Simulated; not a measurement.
# Ag2GdIn, ωPBEh: a self-consistent calculation at fixed positions

Program: an electronic-structure code (development build), plane waves with its own PAW datasets. The cell is strained, with displaced atoms. It was generated, and needn't be a real material.

## Input

Lengths are in Å, energies in eV and positions fractional. Keys for the starting density, mixing and convergence are left out.

```yaml
crystal:
  lattice:
    - [-0.099177, 3.476656, 3.590696]
    - [3.451197, -0.017172, 3.50869]
    - [3.423018, 3.366471, 0.011007]
  atoms:
    - { symbol: Ag, position: [0.265454, 0.244355, 0.247552] }
    - { symbol: Ag, position: [0.756655, 0.747509, 0.741684] }
    - { symbol: Gd, position: [0.993779, 0.992199, 0.003329], spin: 7.0 }
    - { symbol: In, position: [0.487936, 0.501655, 0.505197] }
kpoints:
  mp_grid: { grid: [3, 3, 3], shift: [0, 0, 0] }
magnetization:
  spin_polarized: true
scf:
  occupations: { method: fermi_dirac }
hamiltonian:
  pseudopotentials: { kind: paw }
  xc: wpbeh
basis:
  ecutwfc: 420
```

## Result

The hybrid ran on the mesh above. Its free energy and density were then corrected to a 4×5×5 mesh, by adding the change that a PBE run showed between the two meshes.

- Free energy: -30111.0292 eV per cell, -7527.7573 eV per atom (its zero depends on the PAW datasets)
- Valence electrons: 69
- k-points at the start of the run: 14
- Spin: collinear
- Total spin moment of the cell: about 7.2 μB

Electrons near each atom are the smooth valence density's integral over a sphere (radii in Å: Ag 1.40, Gd 1.40, In 1.40). The spheres may overlap, only waves up to 11 Å⁻¹ are summed, and the values aren't ionic charges. The spin moments are the program's own, from other spheres that don't overlap.

| Atom | Electrons | Spin moment, μB |
|---|---|---|
| Ag 1 | 18.17 | 0.01 |
| Ag 2 | 18.17 | 0.01 |
| Gd 3 | 15.68 | 7.13 |
| In 4 | 11.49 | 0.00 |

Long-wave Fourier components of the smooth valence density, as its integral over the cell times exp(-iG·r), in electrons:

| h k l | d, Å | Re | Im |
|---|---|---|---|
| 1 0 0 | 4.138 | 2.62 | -0.15 |
| 0 1 0 | 4.012 | 3.64 | 0.73 |
| 1 1 1 | 3.983 | 4.40 | 0.54 |
| 0 0 1 | 3.965 | 2.79 | 0.02 |
| 1 1 0 | 3.543 | -7.77 | 2.84 |
| 0 1 1 | 3.484 | -7.70 | -1.70 |
| 1 0 1 | 3.428 | -7.69 | 1.56 |
| 1 0 -1 | 2.509 | 36.5 | -1.04 |
| 2 1 1 | 2.496 | 36.3 | -0.13 |
| 1 -1 0 | 2.489 | 36.3 | -1.60 |
| 1 2 1 | 2.460 | 35.9 | 1.45 |
| 0 1 -1 | 2.432 | 35.5 | 0.54 |
| 1 1 2 | 2.400 | 35.0 | 0.88 |
| 2 1 0 | 2.162 | 2.86 | 0.09 |

This state isn't known to be the ground state.
